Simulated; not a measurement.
# Cl4Re2, PBEsol: a self-consistent calculation at fixed positions

Program: an electronic-structure code (development build), plane waves with its own PAW datasets. The cell is a slab in vacuum. It was generated, and needn't be a real material.

## Input

Lengths are in Å, energies in eV and positions fractional. Keys for the starting density, mixing and convergence are left out.

```yaml
crystal:
  lattice:
    - [5.569602, 0.0, 0.0]
    - [0.035476, 5.65549, 0.0]
    - [0.0, 0.0, 20.0036499]
  atoms:
    - { symbol: Cl, position: [0.06989, 0.153673, 0.39725977] }
    - { symbol: Cl, position: [0.552565, 0.266632, 0.52225352] }
    - { symbol: Cl, position: [0.999228, 0.666001, 0.53771693] }
    - { symbol: Cl, position: [0.544694, 0.700463, 0.39698797] }
    - { symbol: Re, position: [0.79572, 0.438476, 0.58744292] }
    - { symbol: Re, position: [0.313664, 0.477151, 0.60301204] }
kpoints:
  mp_grid: { grid: [3, 3, 1], shift: [0.0, 0.5, 0.0] }
magnetization:
  spin_polarized: false
scf:
  occupations: { method: fermi_dirac }
hamiltonian:
  pseudopotentials: { kind: paw }
  xc: pbesol
basis:
  ecutwfc: 420
efield:
  axis: 3
  dipole_correction: true
  amplitude: 0.031
```

## Result

- Free energy: -25706.3188 eV per cell, -4284.3865 eV per atom (its zero depends on the PAW datasets)
- Energy extrapolated to zero smearing: -25706.0656 eV per cell
- Valence electrons: 58
- k-points at the start of the run: 5
- Spin: not polarised

Electrons near each atom are the smooth valence density's integral over a sphere (radii in Å: Cl 1.28, Re 1.40). The spheres may overlap, only waves up to 11 Å⁻¹ are summed, and the values aren't ionic charges.

| Atom | Electrons |
|---|---|
| Cl 1 | 5.89 |
| Cl 2 | 6.35 |
| Cl 3 | 6.58 |
| Cl 4 | 5.89 |
| Re 5 | 14.06 |
| Re 6 | 13.31 |

Long-wave Fourier components of the smooth valence density, as its integral over the cell times exp(-iG·r), in electrons:

| h k l | d, Å | Re | Im |
|---|---|---|---|
| 0 0 1 | 20.004 | -48.8 | 10.7 |
| 0 0 2 | 10.002 | 25.8 | -18.0 |
| 0 0 3 | 6.668 | 0.21 | 20.0 |
| 0 1 0 | 5.655 | -25.6 | -6.44 |
| 1 0 0 | 5.569 | -1.36 | 1.48 |
| 0 1 1 | 5.442 | 25.0 | -9.30 |
| 0 1 -1 | 5.442 | 17.8 | 20.4 |
| 1 0 1 | 5.365 | 0.78 | -2.43 |
| 1 0 -1 | 5.365 | 1.07 | -1.81 |
| 0 0 4 | 5.001 | -18.6 | -17.1 |
| 0 1 2 | 4.923 | -16.2 | 20.3 |
| 0 1 -2 | 4.923 | -4.97 | -26.8 |
| 1 0 2 | 4.866 | 0.98 | 3.66 |
| 1 0 -2 | 4.866 | -0.84 | 3.36 |

This state isn't known to be the ground state.
